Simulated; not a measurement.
# Yb2, r2SCAN: a self-consistent calculation at fixed positions

Program: an electronic-structure code (development build), plane waves with its own PAW datasets. The cell matches entry 1522989 of the Crystallography Open Database, at 0.998 times its volume per atom.

## Input

Lengths are in Å, energies in eV and positions fractional. Keys for the starting density, mixing and convergence are left out.

```yaml
crystal:
  lattice:
    - [3.012987, 0.0, 0.0]
    - [-1.506493, 2.609326, 0.0]
    - [0.0, 0.0, 4.819779]
  atoms:
    - { symbol: Yb, position: [0.3333, 0.6667, 0.25] }
    - { symbol: Yb, position: [0.6666, 0.3333, 0.75] }
kpoints:
  mp_grid: { grid: [7, 7, 4], shift: [0.0, 0.0, 0.0] }
magnetization:
  spin_polarized: false
scf:
  occupations: { method: fermi_dirac }
  lower_state_search: standard
hamiltonian:
  pseudopotentials: { kind: paw }
  xc: r2scan
basis:
  ecutwfc: 500
```

## Result

- Free energy: -27609.5989 eV per cell, -13804.7995 eV per atom (its zero depends on the PAW datasets)
- Energy extrapolated to zero smearing: -27609.5485 eV per cell
- Valence electrons: 48
- k-points at the start of the run: 48
- Spin: not polarised

Electrons near each atom are the smooth valence density's integral over a sphere (radii in Å: Yb 1.40). The spheres may overlap, only waves up to 11 Å⁻¹ are summed, and the values aren't ionic charges.

| Atom | Electrons |
|---|---|
| Yb 1 | 22.59 |
| Yb 2 | 22.59 |

Long-wave Fourier components of the smooth valence density, as its integral over the cell times exp(-iG·r), in electrons:

| h k l | d, Å | Re | Im |
|---|---|---|---|
| 0 1 0 | 2.609 | -14.9 | 0.00 |
| 1 0 0 | 2.609 | -14.9 | 0.00 |
| 1 -1 0 | 2.609 | -14.9 | 0.00 |
| 0 0 2 | 2.410 | -28.1 | 0.00 |
| 0 1 1 | 2.295 | 23.4 | 0.00 |
| 0 1 -1 | 2.295 | -23.4 | 0.00 |
| 1 0 1 | 2.295 | -23.4 | -0.01 |
| 1 0 -1 | 2.295 | 23.4 | 0.01 |
| 1 -1 1 | 2.295 | 23.4 | 0.01 |
| 1 -1 -1 | 2.295 | -23.4 | -0.01 |
| 0 1 2 | 1.770 | 10.3 | 0.00 |
| 0 1 -2 | 1.770 | 10.3 | 0.00 |
| 1 0 2 | 1.770 | 10.3 | 0.00 |
| 1 0 -2 | 1.770 | 10.3 | 0.00 |

This state isn't known to be the ground state.
